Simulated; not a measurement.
# S8Ga2Sc3Na, r2SCAN: a self-consistent calculation at fixed positions

Program: an electronic-structure code (development build), plane waves with its own PAW datasets. The cell is a known structure type with other elements put in, at an estimated volume. It was generated, and needn't be a real material.

## Input

Lengths are in Å, energies in eV and positions fractional. Keys for the starting density, mixing and convergence are left out.

```yaml
crystal:
  lattice:
    - [7.70039, 0.0, 0.0]
    - [-3.850195, 6.668734, 0.0]
    - [0.0, 0.0, 6.206211]
  atoms:
    - { symbol: S, position: [0.33333, 0.66667, 0.76685] }
    - { symbol: S, position: [0.66667, 0.33333, 0.23315] }
    - { symbol: S, position: [0.65026, 0.82513, 0.23565] }
    - { symbol: S, position: [0.17487, 0.82513, 0.23565] }
    - { symbol: S, position: [0.17487, 0.34974, 0.23565] }
    - { symbol: S, position: [0.82513, 0.65026, 0.76435] }
    - { symbol: S, position: [0.82513, 0.17487, 0.76435] }
    - { symbol: S, position: [0.34974, 0.17487, 0.76435] }
    - { symbol: Ga, position: [0.33333, 0.66667, 0.39265] }
    - { symbol: Ga, position: [0.66667, 0.33333, 0.60735] }
    - { symbol: Sc, position: [0.5, 0.0, 0.0] }
    - { symbol: Sc, position: [0.0, 0.5, 0.0] }
    - { symbol: Sc, position: [0.5, 0.5, 0.0] }
    - { symbol: Na, position: [0.0, 0.0, 0.5] }
kpoints:
  mp_grid: { grid: [3, 3, 3], shift: [0.0, 0.0, 0.5] }
magnetization:
  spin_polarized: false
scf:
  occupations: { method: fermi_dirac, width: 0.0258 }
  lower_state_search: "off"
hamiltonian:
  pseudopotentials: { kind: paw }
  xc: r2scan
basis:
  ecutwfc: 500
```

## Result

- Free energy: -22760.6819 eV per cell, -1625.7630 eV per atom (its zero depends on the PAW datasets)
- Energy extrapolated to zero smearing: -22760.6819 eV per cell
- Valence electrons: 116
- k-points at the start of the run: 7
- Spin: not polarised

Electrons near each atom are the smooth valence density's integral over a sphere (radii in Å: S 1.32, Ga 1.40, Sc 1.40, Na 1.40). The spheres may overlap, only waves up to 11 Å⁻¹ are summed, and the values aren't ionic charges.

| Atom | Electrons |
|---|---|
| S 1 | 5.41 |
| S 2 | 5.41 |
| S 3 | 5.38 |
| S 4 | 5.38 |
| S 5 | 5.38 |
| S 6 | 5.38 |
| S 7 | 5.38 |
| S 8 | 5.38 |
| Ga 9 | 12.21 |
| Ga 10 | 12.21 |
| Sc 11 | 9.44 |
| Sc 12 | 9.44 |
| Sc 13 | 9.44 |
| Na 14 | 8.25 |

Long-wave Fourier components of the smooth valence density, as its integral over the cell times exp(-iG·r), in electrons:

| h k l | d, Å | Re | Im |
|---|---|---|---|
| 0 1 0 | 6.669 | -14.8 | 0.00 |
| 1 0 0 | 6.669 | -14.8 | 0.00 |
| 1 -1 0 | 6.669 | -14.8 | 0.00 |
| 0 0 1 | 6.206 | 5.22 | 0.00 |
| 0 1 1 | 4.543 | 4.92 | 0.00 |
| 0 1 -1 | 4.543 | -20.2 | 0.00 |
| 1 0 1 | 4.543 | -20.2 | 0.00 |
| 1 0 -1 | 4.543 | 4.92 | 0.00 |
| 1 -1 1 | 4.543 | 4.92 | 0.00 |
| 1 -1 -1 | 4.543 | -20.2 | 0.00 |
| 1 1 0 | 3.850 | 20.0 | 0.00 |
| 1 -2 0 | 3.850 | 20.0 | 0.00 |
| 2 -1 0 | 3.850 | 20.0 | 0.00 |
| 0 2 0 | 3.334 | 5.19 | 0.00 |

This state isn't known to be the ground state.
